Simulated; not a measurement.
# Sn4Pr2Ni4, LDA: a self-consistent calculation at fixed positions

Program: an electronic-structure code (development build), plane waves with its own PAW datasets. The cell is a slab in vacuum. It was generated, and needn't be a real material.

## Input

Lengths are in Å, energies in eV and positions fractional. Keys for the starting density, mixing and convergence are left out.

```yaml
crystal:
  lattice:
    - [4.456586, 0.0, 0.0]
    - [0.026405, 4.421495, 0.0]
    - [0.0, 0.0, 20.4391]
  atoms:
    - { symbol: Sn, position: [0.787031, 0.799288, 0.210422] }
    - { symbol: Sn, position: [0.177309, 0.33011, 0.459304] }
    - { symbol: Sn, position: [0.784302, 0.886918, 0.092437] }
    - { symbol: Sn, position: [0.274588, 0.356446, 0.338762] }
    - { symbol: Pr, position: [0.302335, 0.354658, 0.15203] }
    - { symbol: Pr, position: [0.751642, 0.793915, 0.395112] }
    - { symbol: Ni, position: [0.779062, 0.338207, 0.034702] }
    - { symbol: Ni, position: [0.26569, 0.760331, 0.274051] }
    - { symbol: Ni, position: [0.210776, 0.877441, 0.034864] }
    - { symbol: Ni, position: [0.787193, 0.324759, 0.27242] }
kpoints:
  mp_grid: { grid: [4, 4, 1], shift: [0.5, 0.5, 0.0] }
magnetization:
  spin_polarized: false
scf:
  occupations: { method: fermi_dirac }
  lower_state_search: "off"
hamiltonian:
  pseudopotentials: { kind: paw }
  xc: lda
basis:
  ecutwfc: 420
```

## Result

- Free energy: -60112.2736 eV per cell, -6011.2274 eV per atom (its zero depends on the PAW datasets)
- Energy extrapolated to zero smearing: -60111.7286 eV per cell
- Valence electrons: 154
- k-points at the start of the run: 8
- Spin: not polarised

Electrons near each atom are the smooth valence density's integral over a sphere (radii in Å: Sn 1.40, Pr 1.40, Ni 1.38). The spheres may overlap, only waves up to 11 Å⁻¹ are summed, and the values aren't ionic charges.

| Atom | Electrons |
|---|---|
| Sn 1 | 12.69 |
| Sn 2 | 12.38 |
| Sn 3 | 12.80 |
| Sn 4 | 12.73 |
| Pr 5 | 10.40 |
| Pr 6 | 10.40 |
| Ni 7 | 17.40 |
| Ni 8 | 17.80 |
| Ni 9 | 17.45 |
| Ni 10 | 17.64 |

Long-wave Fourier components of the smooth valence density, as its integral over the cell times exp(-iG·r), in electrons:

| h k l | d, Å | Re | Im |
|---|---|---|---|
| 0 0 1 | 20.439 | 21.3 | -97.4 |
| 0 0 2 | 10.220 | -3.49 | -4.55 |
| 0 0 3 | 6.813 | 28.1 | -15.7 |
| 0 0 4 | 5.110 | 29.7 | -30.6 |
| 1 0 0 | 4.457 | 14.0 | 0.91 |
| 0 1 0 | 4.421 | -6.45 | 0.03 |
| 1 0 1 | 4.354 | 6.12 | 10.3 |
| 1 0 -1 | 4.354 | 0.72 | 19.9 |
| 0 1 1 | 4.322 | 19.6 | 16.1 |
| 0 1 -1 | 4.322 | 10.1 | 1.10 |
| 0 0 5 | 4.088 | -4.79 | -47.0 |
| 1 0 2 | 4.085 | 21.4 | -5.50 |
| 1 0 -2 | 4.085 | -4.85 | -1.40 |
| 0 1 2 | 4.058 | 16.6 | -22.7 |

This state isn't known to be the ground state.
